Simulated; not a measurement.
# Ru3TmB2BaTiO3, PBE: a self-consistent calculation at fixed positions

Program: an electronic-structure code (development build), plane waves with its own PAW datasets. The cell is a stack of two films. It was generated, and needn't be a real material.

## Input

Lengths are in Å, energies in eV and positions fractional. Keys for the starting density, mixing and convergence are left out.

```yaml
crystal:
  lattice:
    - [3.518084, -0.021857, -0.002245]
    - [0.034779, -4.767287, 0.018031]
    - [-0.005944, -0.035411, 9.311235]
  atoms:
    - { symbol: Ru, position: [0.510145, 0.424425, 0.176738] }
    - { symbol: Ru, position: [0.502143, 0.920827, 0.159043] }
    - { symbol: Ru, position: [0.489833, 0.690117, 0.414771] }
    - { symbol: Tm, position: [0.025421, 0.192266, 0.409774] }
    - { symbol: B, position: [0.999264, 0.178477, 0.095923] }
    - { symbol: B, position: [0.994176, 0.63995, 0.250068] }
    - { symbol: Ba, position: [0.942953, 0.83867, 0.870617] }
    - { symbol: Ti, position: [0.482229, 0.397294, 0.666715] }
    - { symbol: O, position: [0.374199, 0.235948, 0.866035] }
    - { symbol: O, position: [0.518926, 0.849995, 0.655827] }
    - { symbol: O, position: [0.974651, 0.38355, 0.657989] }
kpoints:
  mp_grid: { grid: [5, 4, 2], shift: [0.0, 0.5, 0.5] }
magnetization:
  spin_polarized: false
scf:
  occupations: { method: fermi_dirac }
  lower_state_search: "off"
hamiltonian:
  pseudopotentials: { kind: paw }
  xc: pbe
total_charge: -1
basis:
  ecutwfc: 420
```

## Result

- Free energy: -40997.7526 eV per cell, -3727.0684 eV per atom (its zero depends on the PAW datasets)
- Energy extrapolated to zero smearing: -40997.5049 eV per cell
- Valence electrons: 118
- k-points at the start of the run: 20
- Spin: not polarised

Electrons near each atom are the smooth valence density's integral over a sphere (radii in Å: Ru 1.40, Tm 1.40, B 1.15, Ba 1.40, Ti 1.40, O 0.95). The spheres may overlap, only waves up to 11 Å⁻¹ are summed, and the values aren't ionic charges.

| Atom | Electrons |
|---|---|
| Ru 1 | 15.81 |
| Ru 2 | 15.68 |
| Ru 3 | 15.31 |
| Tm 4 | 21.10 |
| B 5 | 2.82 |
| B 6 | 2.99 |
| Ba 7 | 7.57 |
| Ti 8 | 12.27 |
| O 9 | 5.60 |
| O 10 | 5.59 |
| O 11 | 5.90 |

Long-wave Fourier components of the smooth valence density, as its integral over the cell times exp(-iG·r), in electrons:

| h k l | d, Å | Re | Im |
|---|---|---|---|
| 0 0 1 | 9.311 | -16.4 | -19.9 |
| 0 1 0 | 4.767 | -3.15 | -11.1 |
| 0 0 2 | 4.655 | -10.1 | -1.65 |
| 0 1 1 | 4.256 | 7.98 | 1.88 |
| 0 1 -1 | 4.230 | 5.01 | 10.1 |
| 1 0 0 | 3.518 | -20.0 | -3.98 |
| 0 1 2 | 3.343 | 9.83 | 8.74 |
| 0 1 -2 | 3.318 | 3.97 | -9.22 |
| 1 0 -1 | 3.292 | -9.72 | -4.21 |
| 1 0 1 | 3.289 | -9.38 | 7.51 |
| 0 0 3 | 3.104 | -7.48 | -18.9 |
| 1 1 0 | 2.849 | 3.63 | -19.9 |
| 1 -1 0 | 2.812 | 15.4 | 19.0 |
| 1 0 -2 | 2.808 | 8.19 | -27.1 |

This state isn't known to be the ground state.
